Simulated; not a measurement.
# Ge2YbCo2, PBE: a self-consistent calculation at fixed positions

Program: an electronic-structure code (development build), plane waves with its own PAW datasets. The cell is a known structure type with other elements put in, at an estimated volume. It was generated, and needn't be a real material.

## Input

Lengths are in Å, energies in eV and positions fractional. Keys for the starting density, mixing and convergence are left out.

```yaml
crystal:
  lattice:
    - [0.0, 4.048175, 0.0]
    - [4.048175, 0.0, 0.0]
    - [2.024087, 2.024087, -4.970326]
  atoms:
    - { symbol: Ge, position: [0.376, 0.376, 0.248] }
    - { symbol: Ge, position: [0.624, 0.624, 0.752] }
    - { symbol: Yb, position: [0.0, 0.0, 0.0] }
    - { symbol: Co, position: [0.75, 0.25, 0.5] }
    - { symbol: Co, position: [0.25, 0.75, 0.5] }
kpoints:
  mp_grid: { grid: [5, 5, 4], shift: [0.0, 0.0, 0.5] }
magnetization:
  spin_polarized: false
scf:
  occupations: { method: fermi_dirac }
  lower_state_search: "off"
hamiltonian:
  pseudopotentials: { kind: paw }
  xc: pbe
basis:
  ecutwfc: 420
```

## Result

- Free energy: -32639.8290 eV per cell, -6527.9658 eV per atom (its zero depends on the PAW datasets)
- Energy extrapolated to zero smearing: -32639.7315 eV per cell
- Valence electrons: 86
- k-points at the start of the run: 30
- Spin: not polarised

Electrons near each atom are the smooth valence density's integral over a sphere (radii in Å: Ge 1.40, Yb 1.40, Co 1.39). The spheres may overlap, only waves up to 11 Å⁻¹ are summed, and the values aren't ionic charges.

| Atom | Electrons |
|---|---|
| Ge 1 | 13.29 |
| Ge 2 | 13.29 |
| Yb 3 | 22.01 |
| Co 4 | 16.71 |
| Co 5 | 16.71 |

Long-wave Fourier components of the smooth valence density, as its integral over the cell times exp(-iG·r), in electrons:

| h k l | d, Å | Re | Im |
|---|---|---|---|
| 0 0 1 | 4.970 | -9.56 | 0.00 |
| 0 1 0 | 3.749 | 3.01 | 0.00 |
| 0 1 1 | 3.749 | 3.01 | 0.00 |
| 1 0 0 | 3.749 | 3.01 | 0.00 |
| 1 0 1 | 3.749 | 3.01 | 0.00 |
| 1 -1 0 | 2.862 | 10.1 | 0.00 |
| 1 1 1 | 2.862 | 10.1 | 0.00 |
| 0 1 -1 | 2.564 | 27.0 | 0.00 |
| 1 0 -1 | 2.564 | 27.0 | 0.00 |
| 0 1 2 | 2.564 | 27.0 | 0.00 |
| 1 0 2 | 2.564 | 27.0 | 0.00 |
| 0 0 2 | 2.485 | 19.7 | 0.00 |
| 1 1 0 | 2.481 | 37.2 | 0.00 |
| 1 1 2 | 2.481 | 37.2 | 0.00 |

This state isn't known to be the ground state.
